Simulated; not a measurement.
# As2Cs2H4O8, PBE: a self-consistent calculation at fixed positions

Program: an electronic-structure code (development build), plane waves with its own PAW datasets. The cell is strained, with displaced atoms. It was generated, and needn't be a real material.

## Input

Lengths are in Å, energies in eV and positions fractional. Keys for the starting density, mixing and convergence are left out.

```yaml
crystal:
  lattice:
    - [0.120637, 5.623344, 4.164721]
    - [-0.146997, -5.431013, 3.89338]
    - [5.854798, 0.042629, -4.048337]
  atoms:
    - { symbol: As, position: [0.997707, 0.98573, 0.99029] }
    - { symbol: As, position: [0.755178, 0.257492, 0.521969] }
    - { symbol: Cs, position: [0.481396, 0.485646, 0.995028] }
    - { symbol: Cs, position: [0.228602, 0.738005, 0.497953] }
    - { symbol: H, position: [0.011207, 0.659775, 0.930639] }
    - { symbol: H, position: [0.731306, 0.073636, 0.067701] }
    - { symbol: H, position: [0.828541, 0.973905, 0.574619] }
    - { symbol: H, position: [0.394826, 0.263849, 0.416805] }
    - { symbol: O, position: [0.207513, 0.272242, 0.242394] }
    - { symbol: O, position: [0.022183, 0.971862, 0.76184] }
    - { symbol: O, position: [0.725837, 0.282437, 0.241733] }
    - { symbol: O, position: [0.030456, 0.475353, 0.745224] }
    - { symbol: O, position: [0.025093, 0.787099, 0.069148] }
    - { symbol: O, position: [0.736738, 0.970291, 0.94752] }
    - { symbol: O, position: [0.711568, 0.989507, 0.444284] }
    - { symbol: O, position: [0.530647, 0.266246, 0.543304] }
kpoints:
  mp_grid: { grid: [3, 3, 3], shift: [0.0, 0.5, 0.5] }
magnetization:
  spin_polarized: false
scf:
  occupations: { method: gaussian, width: 0.084 }
  lower_state_search: "off"
hamiltonian:
  pseudopotentials: { kind: paw }
  xc: pbe
basis:
  ecutwfc: 420
```

## Result

- Free energy: -25655.9613 eV per cell, -1603.4976 eV per atom (its zero depends on the PAW datasets)
- Energy extrapolated to zero smearing: -25655.9613 eV per cell
- Valence electrons: 100
- k-points at the start of the run: 14
- Spin: not polarised

Electrons near each atom are the smooth valence density's integral over a sphere (radii in Å: As 1.40, Cs 1.40, H 0.66, O 0.95). The spheres may overlap, only waves up to 11 Å⁻¹ are summed, and the values aren't ionic charges.

| Atom | Electrons |
|---|---|
| As 1 | 16.66 |
| As 2 | 16.64 |
| Cs 3 | 6.69 |
| Cs 4 | 6.70 |
| H 5 | 1.01 |
| H 6 | 1.24 |
| H 7 | 0.80 |
| H 8 | 0.83 |
| O 9 | 5.67 |
| O 10 | 5.76 |
| O 11 | 5.54 |
| O 12 | 5.69 |
| O 13 | 5.98 |
| O 14 | 6.01 |
| O 15 | 6.03 |
| O 16 | 5.95 |

Long-wave Fourier components of the smooth valence density, as its integral over the cell times exp(-iG·r), in electrons:

| h k l | d, Å | Re | Im |
|---|---|---|---|
| 1 0 0 | 5.841 | 18.3 | 16.4 |
| 0 0 1 | 5.836 | 0.69 | 1.52 |
| 1 0 -1 | 5.730 | 18.0 | -16.6 |
| 0 1 -1 | 5.666 | 16.2 | 16.7 |
| 1 -1 0 | 5.518 | -0.53 | -0.92 |
| 0 1 0 | 5.505 | 16.1 | -16.1 |
| 1 -1 1 | 4.110 | 33.3 | -0.37 |
| 1 1 -1 | 4.025 | 1.68 | -0.17 |
| 1 -1 -1 | 3.916 | 33.5 | 0.30 |
| 1 0 1 | 3.393 | 15.9 | -0.86 |
| 0 1 -2 | 3.371 | 19.5 | -3.10 |
| 2 0 -1 | 3.330 | 28.4 | -14.8 |
| 1 0 -2 | 3.328 | -2.44 | 16.5 |
| 1 1 -2 | 3.327 | 27.8 | 22.1 |

This state isn't known to be the ground state.
